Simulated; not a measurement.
# Tl2Al2F8, PBE: a self-consistent calculation at fixed positions

Program: an electronic-structure code (development build), plane waves with its own PAW datasets. The cell is a slab in vacuum. It was generated, and needn't be a real material.

## Input

Lengths are in Å, energies in eV and positions fractional. Keys for the starting density, mixing and convergence are left out.

```yaml
crystal:
  lattice:
    - [5.152543, 0.0, 0.0]
    - [-0.046026, 5.161579, 0.0]
    - [0.0, 0.0, 21.81670674]
  atoms:
    - { symbol: Tl, position: [0.955399, 0.545799, 0.44617513] }
    - { symbol: Tl, position: [0.353387, 0.064252, 0.46388617] }
    - { symbol: Al, position: [0.422873, 0.555028, 0.60495659] }
    - { symbol: Al, position: [0.899259, 0.051603, 0.6082433] }
    - { symbol: F, position: [0.611277, 0.811339, 0.6142475] }
    - { symbol: F, position: [0.694256, 0.289345, 0.6150027] }
    - { symbol: F, position: [0.219629, 0.222717, 0.59754629] }
    - { symbol: F, position: [0.157795, 0.768913, 0.61164646] }
    - { symbol: F, position: [0.422197, 0.552761, 0.53581923] }
    - { symbol: F, position: [0.479177, 0.587253, 0.38499731] }
    - { symbol: F, position: [0.992166, 0.067123, 0.40696056] }
    - { symbol: F, position: [0.918708, 0.007552, 0.53536385] }
kpoints:
  mp_grid: { grid: [4, 4, 1], shift: [0.0, 0.5, 0.0] }
magnetization:
  spin_polarized: false
scf:
  occupations: { method: fermi_dirac }
hamiltonian:
  pseudopotentials: { kind: paw }
  xc: pbe
basis:
  ecutwfc: 420
```

## Result

- Free energy: -30435.8333 eV per cell, -2536.3194 eV per atom (its zero depends on the PAW datasets)
- Energy extrapolated to zero smearing: -30435.7702 eV per cell
- Valence electrons: 88
- k-points at the start of the run: 8
- Spin: not polarised

Electrons near each atom are the smooth valence density's integral over a sphere (radii in Å: Tl 1.40, Al 1.40, F 0.96). The spheres may overlap, only waves up to 11 Å⁻¹ are summed, and the values aren't ionic charges.

| Atom | Electrons |
|---|---|
| Tl 1 | 11.09 |
| Tl 2 | 11.17 |
| Al 3 | 5.60 |
| Al 4 | 4.81 |
| F 5 | 6.83 |
| F 6 | 6.82 |
| F 7 | 6.74 |
| F 8 | 6.78 |
| F 9 | 6.86 |
| F 10 | 6.54 |
| F 11 | 6.63 |
| F 12 | 6.82 |

Long-wave Fourier components of the smooth valence density, as its integral over the cell times exp(-iG·r), in electrons:

| h k l | d, Å | Re | Im |
|---|---|---|---|
| 0 0 1 | 21.817 | -75.2 | 8.48 |
| 0 0 2 | 10.908 | 43.1 | -11.4 |
| 0 0 3 | 7.272 | -6.06 | 6.70 |
| 0 0 4 | 5.454 | -20.6 | 2.97 |
| 0 1 0 | 5.162 | 3.16 | 1.29 |
| 1 0 0 | 5.152 | 0.95 | -7.07 |
| 0 1 1 | 5.023 | -3.11 | 2.80 |
| 0 1 -1 | 5.023 | -3.37 | -3.79 |
| 1 0 1 | 5.014 | -2.77 | 4.05 |
| 1 0 -1 | 5.014 | -0.89 | 9.81 |
| 0 1 2 | 4.666 | 3.21 | -6.01 |
| 0 1 -2 | 4.666 | 3.38 | 3.38 |
| 1 0 2 | 4.659 | 4.81 | -1.05 |
| 1 0 -2 | 4.659 | 2.44 | -11.6 |

This state isn't known to be the ground state.
